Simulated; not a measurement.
# Y, PBE: a self-consistent calculation at fixed positions

Program: an electronic-structure code (development build), plane waves with its own PAW datasets. The cell is a known structure type with other elements put in, then strained and with its atoms displaced. It was generated, and needn't be a real material.

## Input

Lengths are in Å, energies in eV and positions fractional. Keys for the starting density, mixing and convergence are left out.

```yaml
crystal:
  lattice:
    - [-1.968595, 1.977591, 1.950421]
    - [1.974098, -1.971555, 1.949887]
    - [1.950441, 1.953401, -1.944384]
  atoms:
    - { symbol: "Y", position: [0.878147, 0.108622, 0.971347] }
kpoints:
  mp_grid: { grid: [6, 6, 6], shift: [0.5, 0.5, 0.0] }
magnetization:
  spin_polarized: false
scf:
  occupations: { method: fermi_dirac }
  lower_state_search: "off"
hamiltonian:
  pseudopotentials: { kind: paw }
  xc: pbe
basis:
  ecutwfc: 420
```

## Result

- Free energy: -3848.5505 eV per cell, -3848.5505 eV per atom (its zero depends on the PAW datasets)
- Energy extrapolated to zero smearing: -3848.5147 eV per cell
- Valence electrons: 11
- k-points at the start of the run: 108
- Spin: not polarised

Electrons near each atom are the smooth valence density's integral over a sphere (radii in Å: Y 1.40). The spheres may overlap, only waves up to 11 Å⁻¹ are summed, and the values aren't ionic charges.

| Atom | Electrons |
|---|---|
| Y 1 | 8.92 |

Long-wave Fourier components of the smooth valence density, as its integral over the cell times exp(-iG·r), in electrons:

| h k l | d, Å | Re | Im |
|---|---|---|---|
| 1 -1 0 | 2.790 | 0.58 | 4.72 |
| 1 0 0 | 2.773 | 3.41 | 3.27 |
| 0 1 0 | 2.770 | 3.66 | -2.98 |
| 0 0 1 | 2.764 | 4.63 | 0.84 |
| 0 1 -1 | 2.764 | 3.06 | -3.57 |
| 1 0 -1 | 2.763 | 3.92 | 2.60 |
| 1 -1 1 | 1.965 | -0.16 | 2.85 |
| 1 -1 -1 | 1.962 | 0.85 | 2.71 |
| 1 1 -1 | 1.950 | 2.80 | -0.27 |
| 2 -1 0 | 1.608 | -0.97 | 1.29 |
| 1 -2 0 | 1.607 | -0.85 | 1.36 |
| 1 -2 1 | 1.606 | -1.08 | 1.19 |
| 2 -1 -1 | 1.605 | -0.71 | 1.43 |
| 1 0 1 | 1.600 | 0.93 | 1.28 |

This state isn't known to be the ground state.
